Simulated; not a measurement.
# P2Zr2Pd, PBE: a self-consistent calculation at fixed positions

Program: an electronic-structure code (development build), plane waves with its own PAW datasets. The cell is a crystal's, with a point defect. It was generated, and needn't be a real material.

## Input

Lengths are in Å, energies in eV and positions fractional. Keys for the starting density, mixing and convergence are left out.

```yaml
crystal:
  lattice:
    - [3.862794, 0.004679, 0.023795]
    - [-1.927345, 3.37608, -0.007398]
    - [0.04556, 0.009949, 7.45216]
  atoms:
    - { symbol: P, position: [0.343506, 0.677838, 0.253997] }
    - { symbol: P, position: [0.676096, 0.335986, 0.757969] }
    - { symbol: Zr, position: [0.997881, 0.976845, 0.00283] }
    - { symbol: Zr, position: [0.997597, 0.999264, 0.494344] }
    - { symbol: Pd, position: [0.316701, 0.649815, 0.747464] }
kpoints:
  mp_grid: { grid: [5, 5, 3], shift: [0.5, 0.0, 0.0] }
magnetization:
  spin_polarized: false
scf:
  occupations: { method: fermi_dirac }
  lower_state_search: "off"
hamiltonian:
  pseudopotentials: { kind: paw }
  xc: pbe
basis:
  ecutwfc: 420
```

## Result

- Free energy: -16856.4953 eV per cell, -3371.2991 eV per atom (its zero depends on the PAW datasets)
- Energy extrapolated to zero smearing: -16856.4317 eV per cell
- Valence electrons: 52
- k-points at the start of the run: 38
- Spin: not polarised

Electrons near each atom are the smooth valence density's integral over a sphere (radii in Å: P 1.39, Zr 1.40, Pd 1.40). The spheres may overlap, only waves up to 11 Å⁻¹ are summed, and the values aren't ionic charges.

| Atom | Electrons |
|---|---|
| P 1 | 4.43 |
| P 2 | 5.32 |
| Zr 3 | 9.86 |
| Zr 4 | 9.86 |
| Pd 5 | 17.98 |

Long-wave Fourier components of the smooth valence density, as its integral over the cell times exp(-iG·r), in electrons:

| h k l | d, Å | Re | Im |
|---|---|---|---|
| 0 0 1 | 7.452 | -0.16 | 16.0 |
| 0 0 2 | 3.726 | -4.11 | 0.24 |
| 0 1 0 | 3.378 | 3.64 | 11.4 |
| 1 0 0 | 3.357 | 5.85 | -11.2 |
| 1 -1 0 | 3.350 | 4.53 | 10.2 |
| 0 1 1 | 3.080 | -6.25 | -6.88 |
| 1 0 1 | 3.074 | 7.67 | -4.62 |
| 0 1 -1 | 3.074 | 6.29 | 8.02 |
| 1 -1 1 | 3.066 | -7.08 | -7.42 |
| 1 0 -1 | 3.047 | -7.55 | 5.17 |
| 1 -1 -1 | 3.045 | 7.08 | 5.08 |
| 1 0 2 | 2.509 | 13.9 | 9.21 |
| 0 1 2 | 2.506 | 16.3 | -6.96 |
| 1 -1 2 | 2.503 | 15.5 | -8.77 |

This state isn't known to be the ground state.
